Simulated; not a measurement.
# SnRb2I6, a composed functional: a self-consistent calculation at fixed positions

Program: an electronic-structure code (development build), plane waves with its own PAW datasets. The cell is strained, with displaced atoms. It was generated, and needn't be a real material.

## Input

Lengths are in Å, energies in eV and positions fractional. Keys for the starting density, mixing and convergence are left out.

```yaml
crystal:
  lattice:
    - [0.016163, 5.717252, 5.725984]
    - [5.763952, -0.026445, 5.768592]
    - [5.708046, 5.703953, 0.029461]
  atoms:
    - { symbol: Sn, position: [0.989117, 0.012882, 0.008394] }
    - { symbol: Rb, position: [0.24816, 0.258293, 0.25951] }
    - { symbol: Rb, position: [0.75004, 0.772407, 0.745519] }
    - { symbol: I, position: [0.761968, 0.224367, 0.26822] }
    - { symbol: I, position: [0.208502, 0.788501, 0.261563] }
    - { symbol: I, position: [0.246573, 0.774183, 0.741847] }
    - { symbol: I, position: [0.739575, 0.242912, 0.765099] }
    - { symbol: I, position: [0.229565, 0.233983, 0.787095] }
    - { symbol: I, position: [0.73213, 0.740015, 0.257848] }
kpoints:
  mp_grid: { grid: [3, 3, 3], shift: [0.0, 0.0, 0.0] }
magnetization:
  spin_polarized: false
scf:
  occupations: { method: fermi_dirac, width: 0.0176 }
  lower_state_search: "off"
hamiltonian:
  pseudopotentials: { kind: paw }
  xc: { exchange: { rpw86: 0.75, pbe: 0.25 }, correlation: lda }
basis:
  ecutwfc: 420
```

## Result

- Free energy: -58478.6344 eV per cell, -6497.6260 eV per atom (its zero depends on the PAW datasets)
- Energy extrapolated to zero smearing: -58478.6344 eV per cell
- Valence electrons: 134
- k-points at the start of the run: 14
- Spin: not polarised

Electrons near each atom are the smooth valence density's integral over a sphere (radii in Å: Sn 1.40, Rb 1.40, I 1.40). The spheres may overlap, only waves up to 11 Å⁻¹ are summed, and the values aren't ionic charges.

| Atom | Electrons |
|---|---|
| Sn 1 | 12.29 |
| Rb 2 | 7.43 |
| Rb 3 | 7.43 |
| I 4 | 15.18 |
| I 5 | 15.18 |
| I 6 | 15.13 |
| I 7 | 15.14 |
| I 8 | 15.19 |
| I 9 | 15.12 |

Long-wave Fourier components of the smooth valence density, as the integral over the cell of the density times exp(-iG·r), in electrons:

| h k l | d, Å | Re | Im |
|---|---|---|---|
| 0 1 0 | 6.662 | 22.3 | -1.31 |
| 1 1 1 | 6.621 | 9.75 | -0.85 |
| 1 0 0 | 6.597 | 16.7 | 1.33 |
| 0 0 1 | 6.576 | 12.0 | -1.00 |
| 1 1 0 | 5.732 | 27.1 | -3.49 |
| 0 1 1 | 5.728 | 26.0 | -6.13 |
| 1 0 1 | 5.724 | 26.6 | -4.23 |
| 1 2 1 | 4.077 | -4.31 | -8.99 |
| 1 -1 0 | 4.063 | -2.14 | -1.95 |
| 0 1 -1 | 4.055 | -3.84 | -5.47 |
| 2 1 1 | 4.046 | -3.54 | -11.2 |
| 1 1 2 | 4.035 | -4.45 | 0.24 |
| 1 0 -1 | 4.026 | -4.10 | 0.93 |
| 0 2 1 | 3.473 | 7.88 | -3.46 |

This state isn't known to be the ground state.
